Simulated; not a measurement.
# Ag2Mg2As2, r2SCAN: a self-consistent calculation at fixed positions

Program: an electronic-structure code (development build), plane waves with its own PAW datasets. The cell is strained, with displaced atoms. It was generated, and needn't be a real material.

## Input

Lengths are in Å, energies in eV and positions fractional. Keys for the starting density, mixing and convergence are left out.

```yaml
crystal:
  lattice:
    - [-3.166243, 6.284713, 3.095583]
    - [3.060254, -0.066758, 3.12311]
    - [3.09143, 3.153917, -0.097934]
  atoms:
    - { symbol: Ag, position: [0.125192, 0.353747, 0.266927] }
    - { symbol: Ag, position: [0.626137, 0.858263, 0.248314] }
    - { symbol: Mg, position: [0.988339, 0.985353, 0.010506] }
    - { symbol: Mg, position: [0.497761, 0.524944, 0.989844] }
    - { symbol: As, position: [0.234807, 0.740505, 0.501935] }
    - { symbol: As, position: [0.754665, 0.248654, 0.502139] }
kpoints:
  mp_grid: { grid: [3, 5, 5], shift: [0.0, 0.0, 0.0] }
magnetization:
  spin_polarized: false
scf:
  occupations: { method: fermi_dirac }
  lower_state_search: "off"
hamiltonian:
  pseudopotentials: { kind: paw }
  xc: r2scan
basis:
  ecutwfc: 500
```

## Result

- Free energy: -28791.1832 eV per cell, -4798.5305 eV per atom (its zero depends on the PAW datasets)
- Energy extrapolated to zero smearing: -28791.1730 eV per cell
- Valence electrons: 88
- k-points at the start of the run: 38
- Spin: not polarised

Electrons near each atom are the smooth valence density's integral over a sphere (radii in Å: Ag 1.40, Mg 1.40, As 1.40). The spheres may overlap, only waves up to 11 Å⁻¹ are summed, and the values aren't ionic charges.

| Atom | Electrons |
|---|---|
| Ag 1 | 18.27 |
| Ag 2 | 18.23 |
| Mg 3 | 8.86 |
| Mg 4 | 8.84 |
| As 5 | 14.06 |
| As 6 | 14.06 |

Long-wave Fourier components of the smooth valence density, as the integral over the cell of the density times exp(-iG·r), in electrons:

| h k l | d, Å | Re | Im |
|---|---|---|---|
| 1 0 0 | 7.256 | 1.78 | 0.67 |
| 1 0 1 | 3.847 | -2.51 | 0.63 |
| 0 1 0 | 3.818 | -0.20 | 1.66 |
| 0 1 1 | 3.708 | 1.48 | 1.90 |
| 0 0 1 | 3.696 | -8.90 | -28.4 |
| 1 -1 0 | 3.647 | -3.98 | 29.5 |
| 2 0 0 | 3.628 | -7.49 | -28.6 |
| 1 1 1 | 3.546 | -9.08 | 26.9 |
| 2 0 1 | 3.163 | 8.83 | 3.80 |
| 1 1 0 | 3.163 | 8.88 | -1.48 |
| 1 -1 -1 | 3.101 | 9.00 | 3.35 |
| 1 0 -1 | 2.926 | -2.40 | 2.29 |
| 2 -1 0 | 2.890 | -1.73 | -1.12 |
| 2 1 1 | 2.837 | -2.27 | 0.78 |

This state isn't known to be the ground state.
